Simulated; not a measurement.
# RuLuBa2O6, r2SCAN +U: a self-consistent calculation at fixed positions

Program: an electronic-structure code (development build), plane waves with its own PAW datasets. The cell is a known structure type with other elements put in, at an estimated volume. It was generated, and needn't be a real material.

## Input

Lengths are in Å, energies in eV and positions fractional. Keys for the starting density, mixing and convergence are left out.

```yaml
crystal:
  lattice:
    - [0.0, 4.19714395, 4.19714395]
    - [4.19714395, 0.0, 4.19714395]
    - [4.19714395, 4.19714395, 0.0]
  atoms:
    - { symbol: Ru, position: [0.0, 0.0, 0.0], spin: 3.0 }
    - { symbol: Lu, position: [0.5, 0.5, 0.5] }
    - { symbol: Ba, position: [0.25, 0.25, 0.25] }
    - { symbol: Ba, position: [0.75, 0.75, 0.75] }
    - { symbol: O, position: [0.762082982, 0.237917018, 0.237917018] }
    - { symbol: O, position: [0.237917018, 0.762082982, 0.762082982] }
    - { symbol: O, position: [0.237917018, 0.762082982, 0.237917018] }
    - { symbol: O, position: [0.762082982, 0.237917018, 0.762082982] }
    - { symbol: O, position: [0.237917018, 0.237917018, 0.762082982] }
    - { symbol: O, position: [0.762082982, 0.762082982, 0.237917018] }
kpoints:
  mp_grid: { grid: [4, 4, 4], shift: [0.0, 0.0, 0.0] }
magnetization:
  spin_polarized: true
scf:
  occupations: { method: fermi_dirac, width: 0.095 }
hamiltonian:
  pseudopotentials: { kind: paw }
  xc: r2scan
  hubbard:
    projectors: all-electron-ortho-atomic
    sites: [{ species: Ru, l: d, u_eff: 1.27 }]
basis:
  ecutwfc: 500
```

## Result

- Free energy: -35985.5750 eV per cell, -3598.5575 eV per atom (its zero depends on the PAW datasets)
- Energy extrapolated to zero smearing: -35985.5746 eV per cell
- Valence electrons: 97
- k-points at the start of the run: 8
- Spin: collinear
- Total spin moment of the cell: about 3.0 μB

Electrons near each atom are the smooth valence density's integral over a sphere (radii in Å: Ru 1.40, Lu 1.40, Ba 1.40, O 0.95). The spheres may overlap, only waves up to 11 Å⁻¹ are summed, and the values aren't ionic charges. The spin moments are the program's own, from other spheres that don't overlap.

| Atom | Electrons | Spin moment, μB |
|---|---|---|
| Ru 1 | 15.45 | 1.67 |
| Lu 2 | 23.16 | 0.01 |
| Ba 3 | 7.34 | 0.01 |
| Ba 4 | 7.34 | 0.01 |
| O 5 | 5.70 | 0.11 |
| O 6 | 5.70 | 0.11 |
| O 7 | 5.70 | 0.11 |
| O 8 | 5.70 | 0.11 |
| O 9 | 5.70 | 0.11 |
| O 10 | 5.70 | 0.11 |

Eigenvalues of the Hubbard occupation matrices (spin up; spin down):

- Ru 1 4d: 0.51 0.51 0.99 0.99 0.99; 0.35 0.35 0.35 0.45 0.45

Long-wave Fourier components of the smooth valence density, as its integral over the cell times exp(-iG·r), in electrons:

| h k l | d, Å | Re | Im |
|---|---|---|---|
| 0 0 1 | 4.846 | -5.92 | 0.00 |
| 0 1 0 | 4.846 | -5.92 | 0.00 |
| 1 0 0 | 4.846 | -5.92 | 0.00 |
| 1 1 1 | 4.846 | -5.92 | 0.00 |
| 0 1 1 | 4.197 | 31.6 | 0.00 |
| 1 0 1 | 4.197 | 31.6 | 0.00 |
| 1 1 0 | 4.197 | 31.6 | 0.00 |
| 0 1 -1 | 2.968 | 24.2 | 0.00 |
| 1 0 -1 | 2.968 | 24.2 | 0.00 |
| 1 1 2 | 2.968 | 24.2 | 0.00 |
| 1 2 1 | 2.968 | 24.2 | 0.00 |
| 1 -1 0 | 2.968 | 24.2 | 0.00 |
| 2 1 1 | 2.968 | 24.2 | 0.00 |
| 0 1 2 | 2.531 | -8.15 | 0.00 |

This state isn't known to be the ground state.
